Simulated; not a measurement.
# Ho2Cu2As4, PBE +U: a self-consistent calculation at fixed positions

Program: an electronic-structure code (development build), plane waves with its own PAW datasets. The cell matches entry 1536168 of the Crystallography Open Database, at 1.026 times its volume per atom.

## Input

Lengths are in Å, energies in eV and positions fractional. Keys for the starting density, mixing and convergence are left out.

```yaml
crystal:
  lattice:
    - [3.90156357, 0.0, 0.0]
    - [0.0, 3.90156357, 0.0]
    - [0.0, 0.0, 9.88907167]
  atoms:
    - { symbol: Ho, position: [0.25, 0.25, 0.23713], spin: 4.0 }
    - { symbol: Ho, position: [0.75, 0.75, 0.76287], spin: -4.0 }
    - { symbol: Cu, position: [0.75, 0.25, 0.5], spin: 1.0 }
    - { symbol: Cu, position: [0.25, 0.75, 0.5], spin: -1.0 }
    - { symbol: As, position: [0.75, 0.25, 0.0] }
    - { symbol: As, position: [0.25, 0.75, 0.0] }
    - { symbol: As, position: [0.75, 0.75, 0.33768] }
    - { symbol: As, position: [0.25, 0.25, 0.66232] }
kpoints:
  mp_grid: { grid: [5, 5, 2], shift: [0.0, 0.0, 0.5] }
magnetization:
  spin_polarized: true
scf:
  occupations: { method: fermi_dirac }
hamiltonian:
  pseudopotentials: { kind: paw }
  xc: pbe
  hubbard:
    projectors: all-electron-ortho-atomic
    sites:
      - { species: Cu, l: d, u_eff: 6.28 }
      - { species: Ho, l: f, u_eff: 7.01 }
basis:
  ecutwfc: 420
```

## Result

- Free energy: -55317.2356 eV per cell, -6914.6544 eV per atom (its zero depends on the PAW datasets)
- Energy extrapolated to zero smearing: -55317.2032 eV per cell
- Valence electrons: 140
- k-points at the start of the run: 25 (the crystal's symmetry wasn't imposed)
- Spin: collinear
- Total spin moment of the cell: about 0.0 μB

Electrons near each atom are the smooth valence density's integral over a sphere (radii in Å: Ho 1.40, Cu 1.40, As 1.40). The spheres may overlap, only waves up to 11 Å⁻¹ are summed, and the values aren't ionic charges. The spin moments are the program's own, from other spheres that don't overlap.

| Atom | Electrons | Spin moment, μB |
|---|---|---|
| Ho 1 | 18.76 | 4.03 |
| Ho 2 | 18.76 | -4.03 |
| Cu 3 | 18.71 | 0.00 |
| Cu 4 | 18.71 | 0.00 |
| As 5 | 14.03 | 0.00 |
| As 6 | 14.03 | 0.00 |
| As 7 | 14.32 | -0.01 |
| As 8 | 14.32 | 0.01 |

Long-wave Fourier components of the smooth valence density, as its integral over the cell times exp(-iG·r), in electrons:

| h k l | d, Å | Re | Im |
|---|---|---|---|
| 0 0 1 | 9.889 | -20.1 | 0.00 |
| 0 0 2 | 4.944 | 13.9 | 0.00 |
| 0 1 1 | 3.629 | -10.7 | 0.00 |
| 0 1 -1 | 3.629 | 10.7 | 0.00 |
| 1 0 1 | 3.629 | -10.7 | 0.00 |
| 1 0 -1 | 3.629 | 10.7 | 0.00 |
| 0 0 3 | 3.296 | 5.19 | 0.00 |
| 0 1 2 | 3.063 | -22.6 | 0.00 |
| 0 1 -2 | 3.063 | 22.6 | 0.00 |
| 1 0 2 | 3.063 | -22.6 | 0.00 |
| 1 0 -2 | 3.063 | 22.6 | 0.00 |
| 1 1 0 | 2.759 | 3.01 | 0.00 |
| 1 -1 0 | 2.759 | -3.01 | 0.00 |
| 1 1 1 | 2.657 | -1.40 | 0.00 |

This state isn't known to be the ground state. An open f shell has many self-consistent states, and a run often ends in a higher one.
